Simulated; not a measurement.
# CCl2H2, Hartree-Fock: a self-consistent calculation at fixed positions

Program: an electronic-structure code (development build), plane waves with its own PAW datasets. The system is an isolated atom, molecule or cluster in a periodic box.

## Input

Lengths are in Å, energies in eV and positions fractional. Keys for the starting density, mixing and convergence are left out.

```yaml
crystal:
  lattice:
    - [8.845834, 0.0, 0.0]
    - [0.0, 9.505476, 0.0]
    - [0.0, 0.0, 9.359881]
  atoms:
    - { symbol: C, position: [0.493953605, 0.443237241, 0.44777635] }
    - { symbol: Cl, position: [0.505485848, 0.619969075, 0.443757908] }
    - { symbol: Cl, position: [0.447060072, 0.380030925, 0.614057588] }
    - { symbol: H, position: [0.408370188, 0.415830723, 0.385942412] }
    - { symbol: H, position: [0.591629812, 0.404743212, 0.404310679] }
kpoints:
  mp_grid: { grid: [1, 1, 1], shift: [0, 0, 0] }
magnetization:
  spin_polarized: false
scf:
  occupations: { method: fermi_dirac }
hamiltonian:
  pseudopotentials: { kind: paw }
  xc: hf
basis:
  ecutwfc: 420
```

## Result

- Free energy: -2407.2334 eV per cell, -481.4467 eV per atom (its zero depends on the PAW datasets)
- Valence electrons: 20
- k-points at the start of the run: 1
- Spin: not polarised

Electrons near each atom are the smooth valence density's integral over a sphere (radii in Å: C 1.06, Cl 1.28, H 0.66). The spheres may overlap, only waves up to 11 Å⁻¹ are summed, and the values aren't ionic charges.

| Atom | Electrons |
|---|---|
| C 1 | 4.76 |
| Cl 2 | 6.49 |
| Cl 3 | 6.43 |
| H 4 | 1.05 |
| H 5 | 0.99 |

Long-wave Fourier components of the smooth valence density, as its integral over the cell times exp(-iG·r), in electrons:

| h k l | d, Å | Re | Im |
|---|---|---|---|
| 0 1 0 | 9.505 | -14.6 | -2.19 |
| 0 0 1 | 9.360 | -16.0 | -0.18 |
| 1 0 0 | 8.846 | -17.8 | -2.04 |
| 0 1 1 | 6.669 | 15.1 | 1.65 |
| 0 1 -1 | 6.669 | 8.49 | 0.58 |
| 1 1 0 | 6.476 | 11.5 | 3.15 |
| 1 -1 0 | 6.476 | 14.6 | -0.31 |
| 1 0 1 | 6.429 | 15.6 | 1.72 |
| 1 0 -1 | 6.429 | 13.1 | 1.11 |
| 1 1 1 | 5.325 | -13.2 | -3.12 |
| 1 1 -1 | 5.325 | -5.71 | -0.49 |
| 1 -1 1 | 5.325 | -9.61 | 0.01 |
| 1 -1 -1 | 5.325 | -13.7 | -0.32 |
| 0 2 0 | 4.753 | 3.65 | 3.32 |

This state isn't known to be the ground state.
